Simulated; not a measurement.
# HgGd, a composed functional: a self-consistent calculation at fixed positions

Program: an electronic-structure code (development build), plane waves with its own PAW datasets. The cell is a known structure type with other elements put in, then strained and with its atoms displaced. It was generated, and needn't be a real material.

## Input

Lengths are in Å, energies in eV and positions fractional. Keys for the starting density, mixing and convergence are left out.

```yaml
crystal:
  lattice:
    - [3.635113, 0.05426, -0.068719]
    - [0.05426, 3.747372, -0.002913]
    - [-0.068719, -0.002913, 3.812955]
  atoms:
    - { symbol: Hg, position: [0.033172, 0.953889, 0.993402] }
    - { symbol: Gd, position: [0.532506, 0.472749, 0.503492], spin: 7.0 }
kpoints:
  mp_grid: { grid: [3, 3, 3], shift: [0, 0, 0] }
magnetization:
  spin_polarized: true
scf:
  occupations: { method: fermi_dirac }
hamiltonian:
  pseudopotentials: { kind: paw }
  xc: { preset: r2scan0, exx: 0.14 }
basis:
  ecutwfc: 500
```

## Result

The hybrid ran on the mesh above. Its free energy and density were then corrected to a 5×5×5 mesh, by adding the change that an r2SCAN run showed between the two meshes.

- Free energy: -23172.4638 eV per cell, -11586.2319 eV per atom (its zero depends on the PAW datasets)
- Valence electrons: 38
- k-points at the start of the run: 14
- Spin: collinear
- Total spin moment of the cell: about 7.7 μB

Electrons near each atom are the smooth valence density's integral over a sphere (radii in Å: Hg 1.40, Gd 1.40). The spheres may overlap, only waves up to 11 Å⁻¹ are summed, and the values aren't ionic charges. The spin moments are the program's own, from other spheres that don't overlap.

| Atom | Electrons | Spin moment, μB |
|---|---|---|
| Hg 1 | 18.71 | 0.01 |
| Gd 2 | 15.63 | 7.20 |

Long-wave Fourier components of the smooth valence density, as the integral over the cell of the density times exp(-iG·r), in electrons:

| h k l | d, Å | Re | Im |
|---|---|---|---|
| 0 0 1 | 3.811 | 2.46 | 0.89 |
| 0 1 0 | 3.746 | 2.03 | 2.12 |
| 1 0 0 | 3.632 | 2.41 | -0.56 |
| 1 0 -1 | 2.679 | 20.0 | -4.47 |
| 0 1 -1 | 2.672 | 20.0 | 4.54 |
| 0 1 1 | 2.671 | 19.8 | 5.03 |
| 1 1 0 | 2.647 | 20.2 | 0.60 |
| 1 0 1 | 2.582 | 19.4 | -3.80 |
| 1 -1 0 | 2.570 | 17.7 | -8.41 |
| 1 1 -1 | 2.202 | 1.34 | 0.44 |
| 1 -1 -1 | 2.157 | 0.52 | -1.89 |
| 1 1 1 | 2.147 | 1.22 | 1.44 |
| 1 -1 1 | 2.106 | 0.94 | -0.93 |
| 0 0 2 | 1.905 | 13.2 | 0.33 |

This state isn't known to be the ground state. The atoms' spin moments are those before the correction to the finer mesh.
